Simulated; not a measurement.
# Se3Au3, PBE: a self-consistent calculation at fixed positions

Program: an electronic-structure code (development build), plane waves with its own PAW datasets. The system is an isolated atom, molecule or cluster in a periodic box.

## Input

Lengths are in Å, energies in eV and positions fractional. Keys for the starting density, mixing and convergence are left out.

```yaml
crystal:
  lattice:
    - [12.969093, 0.0, 0.0]
    - [0.0, 15.613894, 0.0]
    - [0.0, 0.0, 14.310744]
  atoms:
    - { symbol: Se, position: [0.444680896, 0.496379572, 0.487378345] }
    - { symbol: Au, position: [0.617723395, 0.457342097, 0.48106617] }
    - { symbol: Au, position: [0.422164007, 0.465841245, 0.653562324] }
    - { symbol: Au, position: [0.482689315, 0.651028343, 0.506986273] }
    - { symbol: Se, position: [0.504375157, 0.682476342, 0.346437676] }
    - { symbol: Se, position: [0.382276605, 0.317523658, 0.637268178] }
kpoints:
  mp_grid: { grid: [1, 1, 1], shift: [0.0, 0.0, 0.0] }
magnetization:
  spin_polarized: true
scf:
  occupations: { method: methfessel_paxton, width: 0.0518 }
hamiltonian:
  pseudopotentials: { kind: paw }
  xc: pbe
basis:
  ecutwfc: 420
```

## Result

- Free energy: -55848.6052 eV per cell, -9308.1009 eV per atom (its zero depends on the PAW datasets)
- Energy extrapolated to zero smearing: -55848.6067 eV per cell
- Valence electrons: 105
- k-points at the start of the run: 1
- Spin: collinear
- Total spin moment of the cell: about 1.0 μB

Electrons near each atom are the smooth valence density's integral over a sphere (radii in Å: Se 1.40, Au 1.40). The spheres may overlap, only waves up to 11 Å⁻¹ are summed, and the values aren't ionic charges. The spin moments are the program's own, from other spheres that don't overlap.

| Atom | Electrons | Spin moment, μB |
|---|---|---|
| Se 1 | 15.06 | -0.03 |
| Au 2 | 17.72 | 0.00 |
| Au 3 | 17.79 | 0.02 |
| Au 4 | 17.79 | 0.03 |
| Se 5 | 14.80 | 0.25 |
| Se 6 | 14.79 | 0.24 |

Long-wave Fourier components of the smooth valence density, as its integral over the cell times exp(-iG·r), in electrons:

| h k l | d, Å | Re | Im |
|---|---|---|---|
| 0 1 0 | 15.614 | -75.5 | 5.86 |
| 0 0 1 | 14.311 | -82.2 | 11.6 |
| 1 0 0 | 12.969 | -90.1 | -13.8 |
| 0 1 1 | 10.550 | 85.4 | -17.6 |
| 0 1 -1 | 10.550 | 36.6 | 5.01 |
| 1 1 0 | 9.976 | 57.2 | -3.84 |
| 1 -1 0 | 9.976 | 71.3 | 18.0 |
| 1 0 1 | 9.610 | 86.8 | -0.60 |
| 1 0 -1 | 9.610 | 54.3 | 13.5 |
| 1 1 1 | 8.184 | -80.9 | 7.89 |
| 1 1 -1 | 8.184 | -17.4 | 7.49 |
| 1 -1 1 | 8.184 | -44.9 | 5.20 |
| 1 -1 -1 | 8.184 | -64.5 | -29.1 |
| 0 2 0 | 7.807 | 20.2 | 0.34 |

This state isn't known to be the ground state.
